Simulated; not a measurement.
# Hf4C2Se2, a composed functional: a self-consistent calculation at fixed positions

Program: an electronic-structure code (development build), plane waves with its own PAW datasets. The cell is a known structure type with other elements put in, at an estimated volume. It was generated, and needn't be a real material.

## Input

Lengths are in Å, energies in eV and positions fractional. Keys for the starting density, mixing and convergence are left out.

```yaml
crystal:
  lattice:
    - [1.792975, 3.105522, 0.0]
    - [-1.792975, 3.105522, 0.0]
    - [0.0, 0.0, 12.787355]
  atoms:
    - { symbol: Hf, position: [0.33333, 0.33334, 0.099] }
    - { symbol: Hf, position: [0.66666, 0.66667, 0.599] }
    - { symbol: Hf, position: [0.33333, 0.33334, 0.401] }
    - { symbol: Hf, position: [0.66667, 0.66667, 0.901] }
    - { symbol: C, position: [0.0, 0.0, 0.0] }
    - { symbol: C, position: [0.0, 0.0, 0.5] }
    - { symbol: Se, position: [0.66667, 0.66666, 0.25] }
    - { symbol: Se, position: [0.33334, 0.33333, 0.75] }
kpoints:
  mp_grid: { grid: [4, 4, 1], shift: [0, 0, 0] }
magnetization:
  spin_polarized: false
scf:
  occupations: { method: cold, width: 0.2729 }
hamiltonian:
  pseudopotentials: { kind: paw }
  xc: { exchange: pbe, correlation: pbe, exx: { coeff: 0.224 } }
basis:
  ecutwfc: 420
```

## Result

The hybrid ran on the mesh above. Its free energy and density were then corrected to a 6×6×2 mesh, by adding the change that a PBE run showed between the two meshes.

- Free energy: -74329.4197 eV per cell, -9291.1775 eV per atom (its zero depends on the PAW datasets)
- Valence electrons: 144
- k-points at the start of the run: 4
- Spin: not polarised

Electrons near each atom are the smooth valence density's integral over a sphere (radii in Å: Hf 1.40, C 1.06, Se 1.40). The spheres may overlap, only waves up to 11 Å⁻¹ are summed, and the values aren't ionic charges.

| Atom | Electrons |
|---|---|
| Hf 1 | 23.86 |
| Hf 2 | 23.86 |
| Hf 3 | 23.86 |
| Hf 4 | 23.86 |
| C 5 | 3.70 |
| C 6 | 3.70 |
| Se 7 | 15.29 |
| Se 8 | 15.29 |

Long-wave Fourier components of the smooth valence density, as its integral over the cell times exp(-iG·r), in electrons:

| h k l | d, Å | Re | Im |
|---|---|---|---|
| 0 0 2 | 6.394 | 8.34 | 0.00 |
| 0 0 4 | 3.197 | -29.2 | 0.00 |
| 0 1 0 | 3.106 | -41.5 | 0.00 |
| 1 0 0 | 3.106 | -41.5 | 0.00 |
| 1 1 0 | 3.106 | -41.5 | 0.00 |
| 0 1 1 | 3.018 | -16.1 | 0.00 |
| 0 1 -1 | 3.018 | 16.1 | 0.00 |
| 1 0 1 | 3.018 | -16.1 | 0.00 |
| 1 0 -1 | 3.018 | 16.1 | 0.00 |
| 1 1 1 | 3.018 | 16.1 | 0.00 |
| 1 1 -1 | 3.018 | -16.1 | 0.00 |
| 0 1 2 | 2.793 | 4.14 | 0.00 |
| 0 1 -2 | 2.793 | 4.14 | 0.00 |
| 1 0 2 | 2.793 | 4.14 | 0.00 |

This state isn't known to be the ground state.
